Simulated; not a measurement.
# ScSi2, a composed functional: a self-consistent calculation at fixed positions

Program: an electronic-structure code (development build), plane waves with its own PAW datasets. The cell is strained, with displaced atoms. It was generated, and needn't be a real material.

## Input

Lengths are in Å, energies in eV and positions fractional. Keys for the starting density, mixing and convergence are left out.

```yaml
crystal:
  lattice:
    - [3.673094, 0.010861, -0.027108]
    - [-1.827141, 3.162452, 0.007421]
    - [-0.028715, -0.007502, 3.888168]
  atoms:
    - { symbol: Sc, position: [0.065222, 0.989982, 0.040647] }
    - { symbol: Si, position: [0.39607, 0.700247, 0.444731] }
    - { symbol: Si, position: [0.680063, 0.363611, 0.48873] }
kpoints:
  mp_grid: { grid: [4, 4, 3], shift: [0, 0, 0] }
magnetization:
  spin_polarized: false
scf:
  occupations: { method: gaussian, width: 0.0123 }
hamiltonian:
  pseudopotentials: { kind: paw }
  xc:
    exchange: pbe
    correlation: pbe
    exx: { coeff: 0.339, omega: 0.297 }
basis:
  ecutwfc: 420
```

## Result

The hybrid ran on the mesh above. Its free energy and density were then corrected to a 6×6×5 mesh, by adding the change that a PBE run showed between the two meshes.

- Free energy: -3408.2957 eV per cell, -1136.0986 eV per atom (its zero depends on the PAW datasets)
- Valence electrons: 19
- k-points at the start of the run: 26
- Spin: not polarised

Electrons near each atom are the smooth valence density's integral over a sphere (radii in Å: Sc 1.40, Si 1.40). The spheres may overlap, only waves up to 11 Å⁻¹ are summed, and the values aren't ionic charges.

| Atom | Electrons |
|---|---|
| Sc 1 | 9.75 |
| Si 2 | 4.35 |
| Si 3 | 4.31 |

Long-wave Fourier components of the smooth valence density, as its integral over the cell times exp(-iG·r), in electrons:

| h k l | d, Å | Re | Im |
|---|---|---|---|
| 0 0 1 | 3.888 | 3.64 | -2.79 |
| 1 0 0 | 3.186 | 4.40 | -2.25 |
| 1 -1 0 | 3.169 | 4.96 | -3.01 |
| 0 1 0 | 3.168 | 5.32 | 0.70 |
| 1 0 -1 | 2.482 | 5.97 | -1.15 |
| 1 -1 -1 | 2.470 | 5.28 | -1.15 |
| 0 1 -1 | 2.460 | 5.24 | 1.49 |
| 0 1 1 | 2.451 | 5.70 | -1.01 |
| 1 0 1 | 2.446 | 4.58 | -3.20 |
| 1 -1 1 | 2.444 | 4.21 | -3.33 |
| 0 0 2 | 1.944 | 3.36 | -1.79 |
| 2 -1 0 | 1.836 | 2.03 | -2.67 |
| 1 1 0 | 1.835 | 3.15 | -1.12 |
| 1 -2 0 | 1.826 | 2.75 | -1.85 |

This state isn't known to be the ground state.
